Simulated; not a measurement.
# Rh8Ge8, PBE: a self-consistent calculation at fixed positions

Program: an electronic-structure code (development build), plane waves with its own PAW datasets. The cell is strained, with displaced atoms. It was generated, and needn't be a real material.

## Input

Lengths are in Å, energies in eV and positions fractional. Keys for the starting density, mixing and convergence are left out.

```yaml
crystal:
  lattice:
    - [6.457365, 0.004079, -0.003196]
    - [0.003588, 5.675771, -0.000567]
    - [-0.003206, -0.000647, 6.471975]
  atoms:
    - { symbol: Rh, position: [0.200669, 0.012243, 0.118561] }
    - { symbol: Rh, position: [0.194019, 0.960653, 0.605218] }
    - { symbol: Rh, position: [0.821981, 0.988653, 0.405336] }
    - { symbol: Rh, position: [0.790764, 0.96934, 0.881853] }
    - { symbol: Rh, position: [0.684282, 0.559325, 0.365606] }
    - { symbol: Rh, position: [0.73147, 0.497977, 0.82675] }
    - { symbol: Rh, position: [0.299775, 0.474361, 0.154237] }
    - { symbol: Rh, position: [0.299004, 0.513863, 0.638332] }
    - { symbol: Ge, position: [0.555709, 0.192629, 0.106479] }
    - { symbol: Ge, position: [0.573549, 0.193294, 0.609742] }
    - { symbol: Ge, position: [0.43704, 0.813872, 0.38693] }
    - { symbol: Ge, position: [0.429772, 0.852996, 0.843315] }
    - { symbol: Ge, position: [0.040076, 0.28292, 0.368855] }
    - { symbol: Ge, position: [0.089465, 0.33236, 0.852398] }
    - { symbol: Ge, position: [0.909665, 0.657323, 0.144792] }
    - { symbol: Ge, position: [0.923194, 0.669484, 0.622298] }
kpoints:
  mp_grid: { grid: [3, 3, 3], shift: [0.0, 0.0, 0.5] }
magnetization:
  spin_polarized: false
scf:
  occupations: { method: fermi_dirac }
  lower_state_search: "off"
hamiltonian:
  pseudopotentials: { kind: paw }
  xc: pbe
basis:
  ecutwfc: 420
```

## Result

- Free energy: -85585.0942 eV per cell, -5349.0684 eV per atom (its zero depends on the PAW datasets)
- Energy extrapolated to zero smearing: -85584.9840 eV per cell
- Valence electrons: 248
- k-points at the start of the run: 14
- Spin: not polarised

Electrons near each atom are the smooth valence density's integral over a sphere (radii in Å: Rh 1.40, Ge 1.40). The spheres may overlap, only waves up to 11 Å⁻¹ are summed, and the values aren't ionic charges.

| Atom | Electrons |
|---|---|
| Rh 1 | 16.47 |
| Rh 2 | 16.74 |
| Rh 3 | 16.75 |
| Rh 4 | 16.48 |
| Rh 5 | 16.98 |
| Rh 6 | 16.79 |
| Rh 7 | 16.47 |
| Rh 8 | 16.68 |
| Ge 9 | 13.23 |
| Ge 10 | 13.33 |
| Ge 11 | 13.74 |
| Ge 12 | 13.48 |
| Ge 13 | 13.47 |
| Ge 14 | 13.43 |
| Ge 15 | 13.55 |
| Ge 16 | 14.16 |

Long-wave Fourier components of the smooth valence density, as its integral over the cell times exp(-iG·r), in electrons:

| h k l | d, Å | Re | Im |
|---|---|---|---|
| 0 0 1 | 6.472 | -11.3 | 4.11 |
| 1 0 0 | 6.457 | 1.76 | 2.18 |
| 0 1 0 | 5.676 | -0.04 | 6.95 |
| 1 0 -1 | 4.574 | 0.89 | -2.42 |
| 1 0 1 | 4.569 | -3.31 | -3.38 |
| 0 1 -1 | 4.268 | 3.24 | -9.90 |
| 0 1 1 | 4.267 | -2.79 | -10.7 |
| 1 1 0 | 4.266 | -10.4 | -3.85 |
| 1 -1 0 | 4.260 | 5.55 | -3.04 |
| 1 1 -1 | 3.563 | -9.41 | 5.36 |
| 1 1 1 | 3.560 | -15.1 | 5.10 |
| 1 -1 -1 | 3.559 | -2.47 | 9.53 |
| 1 -1 1 | 3.558 | -0.24 | -17.8 |
| 0 0 2 | 3.236 | -8.84 | -2.22 |

This state isn't known to be the ground state.
